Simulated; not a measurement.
# B8F4, r2SCAN: a self-consistent calculation at fixed positions

Program: an electronic-structure code (development build), plane waves with its own PAW datasets. The cell is a known structure type with other elements put in, then strained and with its atoms displaced. It was generated, and needn't be a real material.

## Input

Lengths are in Å, energies in eV and positions fractional. Keys for the starting density, mixing and convergence are left out.

```yaml
crystal:
  lattice:
    - [1.366664, 2.384359, 0.014842]
    - [-1.359197, 2.380048, 0.041083]
    - [-0.122086, 0.150224, 12.556374]
  atoms:
    - { symbol: B, position: [0.2829, 0.394461, 0.97078] }
    - { symbol: B, position: [0.662083, 0.644903, 0.476049] }
    - { symbol: B, position: [0.334629, 0.335644, 0.523857] }
    - { symbol: B, position: [0.705246, 0.621169, 0.031665] }
    - { symbol: B, position: [0.34405, 0.332911, 0.744621] }
    - { symbol: B, position: [0.697853, 0.638253, 0.253571] }
    - { symbol: B, position: [0.995448, 0.006487, 0.247176] }
    - { symbol: B, position: [0.010359, 0.978289, 0.753184] }
    - { symbol: F, position: [0.319985, 0.368466, 0.139367] }
    - { symbol: F, position: [0.658062, 0.716624, 0.637488] }
    - { symbol: F, position: [0.329359, 0.323856, 0.363968] }
    - { symbol: F, position: [0.672966, 0.687886, 0.864086] }
kpoints:
  mp_grid: { grid: [7, 7, 2], shift: [0.0, 0.5, 0.5] }
magnetization:
  spin_polarized: false
scf:
  occupations: { method: gaussian, width: 0.1837 }
  lower_state_search: "off"
hamiltonian:
  pseudopotentials: { kind: paw }
  xc: r2scan
basis:
  ecutwfc: 500
```

## Result

- Free energy: -4465.9510 eV per cell, -372.1626 eV per atom (its zero depends on the PAW datasets)
- Energy extrapolated to zero smearing: -4465.9233 eV per cell
- Valence electrons: 52
- k-points at the start of the run: 49
- Spin: not polarised

Electrons near each atom are the smooth valence density's integral over a sphere (radii in Å: B 1.15, F 0.96). The spheres may overlap, only waves up to 11 Å⁻¹ are summed, and the values aren't ionic charges.

| Atom | Electrons |
|---|---|
| B 1 | 3.02 |
| B 2 | 3.15 |
| B 3 | 3.16 |
| B 4 | 3.03 |
| B 5 | 3.63 |
| B 6 | 3.65 |
| B 7 | 3.63 |
| B 8 | 3.62 |
| F 9 | 6.77 |
| F 10 | 6.76 |
| F 11 | 6.75 |
| F 12 | 6.76 |

Long-wave Fourier components of the smooth valence density, as its integral over the cell times exp(-iG·r), in electrons:

| h k l | d, Å | Re | Im |
|---|---|---|---|
| 0 0 1 | 12.552 | -0.17 | -0.10 |
| 0 0 2 | 6.276 | -4.71 | -0.04 |
| 0 0 3 | 4.184 | -0.24 | 0.12 |
| 0 0 4 | 3.138 | -9.39 | 0.59 |
| 0 0 5 | 2.510 | -0.10 | 0.04 |
| 1 1 0 | 2.382 | -11.1 | 1.35 |
| 1 0 0 | 2.369 | -8.99 | -0.16 |
| 0 1 0 | 2.362 | -9.38 | 1.25 |
| 1 1 1 | 2.350 | 10.2 | -1.19 |
| 0 1 1 | 2.333 | -12.4 | 2.50 |
| 1 0 -1 | 2.330 | 11.3 | 0.72 |
| 1 1 -1 | 2.330 | -8.74 | 1.36 |
| 1 0 1 | 2.326 | -9.44 | -0.40 |
| 0 1 -1 | 2.309 | 9.46 | -1.45 |

This state isn't known to be the ground state.
